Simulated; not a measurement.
# Ag2SnLi, PBEsol: a self-consistent calculation at fixed positions

Program: an electronic-structure code (development build), plane waves with its own PAW datasets. The cell matches entry 7204711 of the Crystallography Open Database, at 1.034 times its volume per atom.

## Input

Lengths are in Å, energies in eV and positions fractional. Keys for the starting density, mixing and convergence are left out.

```yaml
crystal:
  lattice:
    - [0.0, 3.33252344, 3.33252344]
    - [3.33252344, 0.0, 3.33252344]
    - [3.33252344, 3.33252344, 0.0]
  atoms:
    - { symbol: Ag, position: [0.25, 0.25, 0.25] }
    - { symbol: Ag, position: [0.75, 0.75, 0.75] }
    - { symbol: Sn, position: [0.5, 0.5, 0.5] }
    - { symbol: Li, position: [0.0, 0.0, 0.0] }
kpoints:
  mp_grid: { grid: [5, 5, 5], shift: [0.0, 0.0, 0.0] }
magnetization:
  spin_polarized: false
scf:
  occupations: { method: methfessel_paxton, width: 0.0797 }
  lower_state_search: "off"
hamiltonian:
  pseudopotentials: { kind: paw }
  xc: pbesol
basis:
  ecutwfc: 420
```

## Result

- Free energy: -21198.2457 eV per cell, -5299.5614 eV per atom (its zero depends on the PAW datasets)
- Energy extrapolated to zero smearing: -21198.2453 eV per cell
- Valence electrons: 55
- k-points at the start of the run: 10
- Spin: not polarised

Electrons near each atom are the smooth valence density's integral over a sphere (radii in Å: Ag 1.40, Sn 1.40, Li 1.40). The spheres may overlap, only waves up to 11 Å⁻¹ are summed, and the values aren't ionic charges.

| Atom | Electrons |
|---|---|
| Ag 1 | 18.06 |
| Ag 2 | 18.06 |
| Sn 3 | 12.29 |
| Li 4 | 2.67 |

Long-wave Fourier components of the smooth valence density, as its integral over the cell times exp(-iG·r), in electrons:

| h k l | d, Å | Re | Im |
|---|---|---|---|
| 0 1 0 | 3.848 | -7.69 | 0.00 |
| 1 0 0 | 3.848 | -7.69 | 0.00 |
| 1 1 1 | 3.848 | -7.69 | 0.00 |
| 0 0 1 | 3.848 | -7.69 | 0.00 |
| 0 1 1 | 3.333 | -16.2 | 0.00 |
| 1 0 1 | 3.333 | -16.2 | 0.00 |
| 1 1 0 | 3.333 | -16.2 | 0.00 |
| 0 1 -1 | 2.356 | 28.3 | 0.00 |
| 1 0 -1 | 2.356 | 28.3 | 0.00 |
| 1 1 2 | 2.356 | 28.3 | 0.00 |
| 1 2 1 | 2.356 | 28.3 | 0.00 |
| 1 -1 0 | 2.356 | 28.3 | 0.00 |
| 2 1 1 | 2.356 | 28.3 | 0.00 |
| 0 1 2 | 2.010 | -3.74 | 0.00 |

This state isn't known to be the ground state.
